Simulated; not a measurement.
# AuSb2, a composed functional: a self-consistent calculation at fixed positions

Program: an electronic-structure code (development build), plane waves with its own PAW datasets. The cell is a known structure type with other elements put in, at an estimated volume. It was generated, and needn't be a real material.

## Input

Lengths are in Å, energies in eV and positions fractional. Keys for the starting density, mixing and convergence are left out.

```yaml
crystal:
  lattice:
    - [0.0, 3.176457, 3.176457]
    - [3.176457, 0.0, 3.176457]
    - [3.176457, 3.176457, 0.0]
  atoms:
    - { symbol: Au, position: [0.0, 0.0, 0.0] }
    - { symbol: Sb, position: [0.25, 0.25, 0.25] }
    - { symbol: Sb, position: [0.75, 0.75, 0.75] }
kpoints:
  mp_grid: { grid: [3, 3, 3], shift: [0, 0, 0] }
magnetization:
  spin_polarized: false
scf:
  occupations: { method: fermi_dirac, width: 0.0254 }
hamiltonian:
  pseudopotentials: { kind: paw }
  xc: { exchange: pbe, correlation: pbe, exx: { coeff: 0.244 } }
basis:
  ecutwfc: 420
```

## Result

The hybrid ran on the mesh above. Its free energy and density were then corrected to a 5×5×5 mesh, by adding the change that a PBE run showed between the two meshes.

- Free energy: -26123.3921 eV per cell, -8707.7974 eV per atom (its zero depends on the PAW datasets)
- Valence electrons: 49
- k-points at the start of the run: 4
- Spin: not polarised

Electrons near each atom are the smooth valence density's integral over a sphere (radii in Å: Au 1.40, Sb 1.40). The spheres may overlap, only waves up to 11 Å⁻¹ are summed, and the values aren't ionic charges.

| Atom | Electrons |
|---|---|
| Au 1 | 18.21 |
| Sb 2 | 13.25 |
| Sb 3 | 13.25 |

Long-wave Fourier components of the smooth valence density, as its integral over the cell times exp(-iG·r), in electrons:

| h k l | d, Å | Re | Im |
|---|---|---|---|
| 0 0 1 | 3.668 | 13.6 | 0.00 |
| 0 1 0 | 3.668 | 13.6 | 0.00 |
| 1 0 0 | 3.668 | 13.6 | 0.00 |
| 1 1 1 | 3.668 | 13.6 | 0.00 |
| 0 1 1 | 3.176 | -6.28 | 0.00 |
| 1 0 1 | 3.176 | -6.28 | 0.00 |
| 1 1 0 | 3.176 | -6.28 | 0.00 |
| 0 1 -1 | 2.246 | 21.8 | 0.00 |
| 1 0 -1 | 2.246 | 21.8 | 0.00 |
| 1 1 2 | 2.246 | 21.8 | 0.00 |
| 1 -1 0 | 2.246 | 21.8 | 0.00 |
| 1 2 1 | 2.246 | 21.8 | 0.00 |
| 2 1 1 | 2.246 | 21.8 | 0.00 |
| 0 1 2 | 1.915 | 6.45 | 0.00 |

This state isn't known to be the ground state.
